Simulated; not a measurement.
# YPd2Si2, a composed functional: a self-consistent calculation at fixed positions

Program: an electronic-structure code (development build), plane waves with its own PAW datasets. The cell is strained, with displaced atoms. It was generated, and needn't be a real material.

## Input

Lengths are in Å, energies in eV and positions fractional. Keys for the starting density, mixing and convergence are left out.

```yaml
crystal:
  lattice:
    - [0.001769, 4.217477, 0.000652]
    - [4.210677, 0.001769, 0.00049]
    - [2.105639, 2.108845, -5.026683]
  atoms:
    - { symbol: "Y", position: [0.013962, 0.944541, 0.020925] }
    - { symbol: Pd, position: [0.794515, 0.206468, 0.504471] }
    - { symbol: Pd, position: [0.292437, 0.832985, 0.510501] }
    - { symbol: Si, position: [0.391187, 0.349498, 0.224529] }
    - { symbol: Si, position: [0.614668, 0.661378, 0.71127] }
kpoints:
  mp_grid: { grid: [5, 5, 4], shift: [0.5, 0.5, 0.5] }
magnetization:
  spin_polarized: false
scf:
  occupations: { method: fermi_dirac }
  lower_state_search: "off"
hamiltonian:
  pseudopotentials: { kind: paw }
  xc: { exchange: r2scan, correlation: pbe }
basis:
  ecutwfc: 500
```

## Result

- Free energy: -19110.3768 eV per cell, -3822.0754 eV per atom (its zero depends on the PAW datasets)
- Energy extrapolated to zero smearing: -19110.3417 eV per cell
- Valence electrons: 55
- k-points at the start of the run: 50
- Spin: not polarised

Electrons near each atom are the smooth valence density's integral over a sphere (radii in Å: Y 1.40, Pd 1.40, Si 1.40). The spheres may overlap, only waves up to 11 Å⁻¹ are summed, and the values aren't ionic charges.

| Atom | Electrons |
|---|---|
| Y 1 | 8.75 |
| Pd 2 | 17.73 |
| Pd 3 | 17.92 |
| Si 4 | 3.79 |
| Si 5 | 4.22 |

Long-wave Fourier components of the smooth valence density, as its integral over the cell times exp(-iG·r), in electrons:

| h k l | d, Å | Re | Im |
|---|---|---|---|
| 0 0 1 | 5.027 | -22.8 | 0.34 |
| 1 0 0 | 3.890 | 3.91 | -0.59 |
| 1 0 1 | 3.889 | 4.58 | -2.00 |
| 0 1 0 | 3.884 | 14.8 | 1.05 |
| 0 1 1 | 3.884 | -7.51 | 2.89 |
| 1 1 1 | 2.981 | -12.1 | 10.2 |
| 1 -1 0 | 2.978 | -14.5 | 1.10 |
| 1 0 -1 | 2.624 | 4.75 | 0.14 |
| 1 0 2 | 2.623 | 4.46 | -0.85 |
| 0 1 -1 | 2.623 | -2.67 | 2.36 |
| 0 1 2 | 2.622 | 13.6 | -1.21 |
| 1 1 0 | 2.565 | 21.2 | -6.18 |
| 1 1 2 | 2.564 | 20.4 | -8.70 |
| 1 -1 -1 | 2.563 | 22.6 | -3.25 |

This state isn't known to be the ground state.
